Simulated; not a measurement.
# PtSn2, PBE: a self-consistent calculation at fixed positions

Program: an electronic-structure code (development build), plane waves with its own PAW datasets. The cell is strained, with displaced atoms. It was generated, and needn't be a real material.

## Input

Lengths are in Å, energies in eV and positions fractional. Keys for the starting density, mixing and convergence are left out.

```yaml
crystal:
  lattice:
    - [-0.078284, 3.140703, 3.039374]
    - [3.093856, -0.067029, 3.02812]
    - [3.160882, 3.196474, -0.134055]
  atoms:
    - { symbol: Pt, position: [0.97824, 0.985712, 0.017543] }
    - { symbol: Sn, position: [0.274049, 0.286927, 0.270807] }
    - { symbol: Sn, position: [0.851098, 0.697773, 0.734587] }
kpoints:
  mp_grid: { grid: [5, 5, 5], shift: [0.5, 0.0, 0.5] }
magnetization:
  spin_polarized: false
scf:
  occupations: { method: fermi_dirac }
  lower_state_search: "off"
hamiltonian:
  pseudopotentials: { kind: paw }
  xc: pbe
basis:
  ecutwfc: 420
```

## Result

- Free energy: -24571.6012 eV per cell, -8190.5337 eV per atom (its zero depends on the PAW datasets)
- Energy extrapolated to zero smearing: -24571.5741 eV per cell
- Valence electrons: 46
- k-points at the start of the run: 63
- Spin: not polarised

Electrons near each atom are the smooth valence density's integral over a sphere (radii in Å: Pt 1.40, Sn 1.40). The spheres may overlap, only waves up to 11 Å⁻¹ are summed, and the values aren't ionic charges.

| Atom | Electrons |
|---|---|
| Pt 1 | 17.33 |
| Sn 2 | 12.46 |
| Sn 3 | 12.50 |

Long-wave Fourier components of the smooth valence density, as its integral over the cell times exp(-iG·r), in electrons:

| h k l | d, Å | Re | Im |
|---|---|---|---|
| 0 0 1 | 3.744 | 10.7 | -1.39 |
| 1 0 0 | 3.656 | 16.8 | 0.03 |
| 0 1 0 | 3.637 | 7.48 | 0.89 |
| 1 1 1 | 3.535 | 15.0 | 0.49 |
| 1 0 1 | 3.200 | -4.13 | 7.10 |
| 0 1 1 | 3.164 | -4.30 | -0.71 |
| 1 1 0 | 3.096 | -4.86 | 8.17 |
| 0 1 -1 | 2.270 | 19.6 | 2.33 |
| 1 0 -1 | 2.266 | 18.1 | -2.31 |
| 1 -1 0 | 2.256 | 17.2 | -4.14 |
| 1 1 2 | 2.244 | 18.4 | -4.25 |
| 2 1 1 | 2.183 | 15.5 | -6.16 |
| 1 2 1 | 2.163 | 16.9 | -1.75 |
| 1 0 2 | 1.949 | 5.86 | -0.39 |

This state isn't known to be the ground state.
